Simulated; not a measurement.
# Sc2F6, r2SCANh: a self-consistent calculation at fixed positions

Program: an electronic-structure code (development build), plane waves with its own PAW datasets. The cell matches entry 1529440 of the Crystallography Open Database, at 0.980 times its volume per atom.

## Input

Lengths are in Å, energies in eV and positions fractional. Keys for the starting density, mixing and convergence are left out.

```yaml
crystal:
  lattice:
    - [2.505576, 4.339776, 0.0]
    - [-2.505576, 4.339776, 0.0]
    - [0.0, -2.893184, 4.721693]
  atoms:
    - { symbol: Sc, position: [0.0, 0.0, 0.0] }
    - { symbol: Sc, position: [0.5, 0.5, 0.5] }
    - { symbol: F, position: [0.8809, 0.25, 0.75] }
    - { symbol: F, position: [0.6191, 0.8809, 0.75] }
    - { symbol: F, position: [0.25, 0.6191, 0.75] }
    - { symbol: F, position: [0.1191, 0.75, 0.25] }
    - { symbol: F, position: [0.3809, 0.1191, 0.25] }
    - { symbol: F, position: [0.75, 0.3809, 0.25] }
kpoints:
  mp_grid: { grid: [3, 3, 2], shift: [0, 0, 0] }
magnetization:
  spin_polarized: false
scf:
  occupations: { method: fermi_dirac }
hamiltonian:
  pseudopotentials: { kind: paw }
  xc: r2scanh
basis:
  ecutwfc: 500
```

## Result

The hybrid ran on the mesh above. Its free energy and density were then corrected to a 4×4×4 mesh, by adding the change that an r2SCAN run showed between the two meshes.

- Free energy: -9154.7568 eV per cell, -1144.3446 eV per atom (its zero depends on the PAW datasets)
- Valence electrons: 64
- k-points at the start of the run: 8
- Spin: not polarised

Electrons near each atom are the smooth valence density's integral over a sphere (radii in Å: Sc 1.40, F 0.96). The spheres may overlap, only waves up to 11 Å⁻¹ are summed, and the values aren't ionic charges.

| Atom | Electrons |
|---|---|
| Sc 1 | 10.32 |
| Sc 2 | 10.32 |
| F 3 | 6.81 |
| F 4 | 6.81 |
| F 5 | 6.81 |
| F 6 | 6.81 |
| F 7 | 6.81 |
| F 8 | 6.81 |

Long-wave Fourier components of the smooth valence density, as its integral over the cell times exp(-iG·r), in electrons:

| h k l | d, Å | Re | Im |
|---|---|---|---|
| 0 1 -1 | 3.700 | 18.7 | 0.00 |
| 1 0 -1 | 3.700 | 18.7 | 0.00 |
| 1 1 0 | 3.700 | 18.7 | 0.00 |
| 0 1 1 | 2.744 | 7.70 | 0.00 |
| 1 0 1 | 2.744 | 7.70 | 0.00 |
| 1 1 -2 | 2.744 | 7.70 | 0.00 |
| 1 -1 0 | 2.506 | -3.53 | 0.00 |
| 1 2 -1 | 2.506 | -3.53 | 0.00 |
| 2 1 -1 | 2.506 | -3.53 | 0.00 |
| 0 0 2 | 2.361 | -18.4 | 0.00 |
| 1 2 -2 | 2.213 | 22.0 | 0.00 |
| 1 -1 1 | 2.213 | -22.0 | 0.00 |
| 1 -1 -1 | 2.213 | 22.0 | 0.00 |
| 2 1 -2 | 2.213 | -22.0 | 0.00 |

This state isn't known to be the ground state.
